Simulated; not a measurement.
# I2Cl4K2Pt, Hartree-Fock: a self-consistent calculation at fixed positions

Program: an electronic-structure code (development build), plane waves with its own PAW datasets. The cell is a known structure type with other elements put in, at an estimated volume. It was generated, and needn't be a real material.

## Input

Lengths are in Å, energies in eV and positions fractional. Keys for the starting density, mixing and convergence are left out.

```yaml
crystal:
  lattice:
    - [-4.030789, 4.030789, 4.448637]
    - [4.030789, -4.030789, 4.448637]
    - [4.030789, 4.030789, -4.448637]
  atoms:
    - { symbol: I, position: [0.34743, 0.34743, 0.0] }
    - { symbol: I, position: [0.65257, 0.65257, 0.0] }
    - { symbol: Cl, position: [0.1997, 0.1997, 0.3994] }
    - { symbol: Cl, position: [0.1997, 0.8003, 0.0] }
    - { symbol: Cl, position: [0.8003, 0.8003, 0.6006] }
    - { symbol: Cl, position: [0.8003, 0.1997, 0.0] }
    - { symbol: K, position: [0.75, 0.25, 0.5] }
    - { symbol: K, position: [0.25, 0.75, 0.5] }
    - { symbol: Pt, position: [0.0, 0.0, 0.0] }
kpoints:
  mp_grid: { grid: [2, 2, 2], shift: [0, 0, 0] }
magnetization:
  spin_polarized: false
scf:
  occupations: { method: fermi_dirac }
hamiltonian:
  pseudopotentials: { kind: paw }
  xc: hf
basis:
  ecutwfc: 420
```

## Result

The hybrid ran on the mesh above. Its free energy and density were then corrected to a 3×3×3 mesh, by adding the change that a PBE run showed between the two meshes.

- Free energy: -34605.7741 eV per cell, -3845.0860 eV per atom (its zero depends on the PAW datasets)
- Valence electrons: 98
- k-points at the start of the run: 4
- Spin: not polarised

Electrons near each atom are the smooth valence density's integral over a sphere (radii in Å: I 1.40, Cl 1.28, K 1.40, Pt 1.40). The spheres may overlap, only waves up to 11 Å⁻¹ are summed, and the values aren't ionic charges.

| Atom | Electrons |
|---|---|
| I 1 | 15.02 |
| I 2 | 15.02 |
| Cl 3 | 6.35 |
| Cl 4 | 6.35 |
| Cl 5 | 6.35 |
| Cl 6 | 6.35 |
| K 7 | 7.77 |
| K 8 | 7.77 |
| Pt 9 | 17.19 |

Long-wave Fourier components of the smooth valence density, as its integral over the cell times exp(-iG·r), in electrons:

| h k l | d, Å | Re | Im |
|---|---|---|---|
| 0 1 0 | 5.974 | 6.21 | 0.00 |
| 0 1 -1 | 5.974 | 6.21 | 0.00 |
| 1 0 0 | 5.974 | 6.21 | 0.00 |
| 1 0 -1 | 5.974 | 6.21 | 0.00 |
| 0 0 1 | 5.700 | 31.9 | 0.00 |
| 1 -1 0 | 5.700 | 31.9 | 0.00 |
| 1 1 -1 | 4.449 | 12.7 | 0.00 |
| 1 -1 1 | 4.031 | 34.5 | 0.00 |
| 1 -1 -1 | 4.031 | 34.5 | 0.00 |
| 0 2 -1 | 3.507 | 17.4 | 0.00 |
| 1 1 0 | 3.507 | 17.4 | 0.00 |
| 1 1 -2 | 3.507 | 17.4 | 0.00 |
| 2 0 -1 | 3.507 | 17.4 | 0.00 |
| 0 1 1 | 3.341 | -4.87 | 0.00 |

This state isn't known to be the ground state.
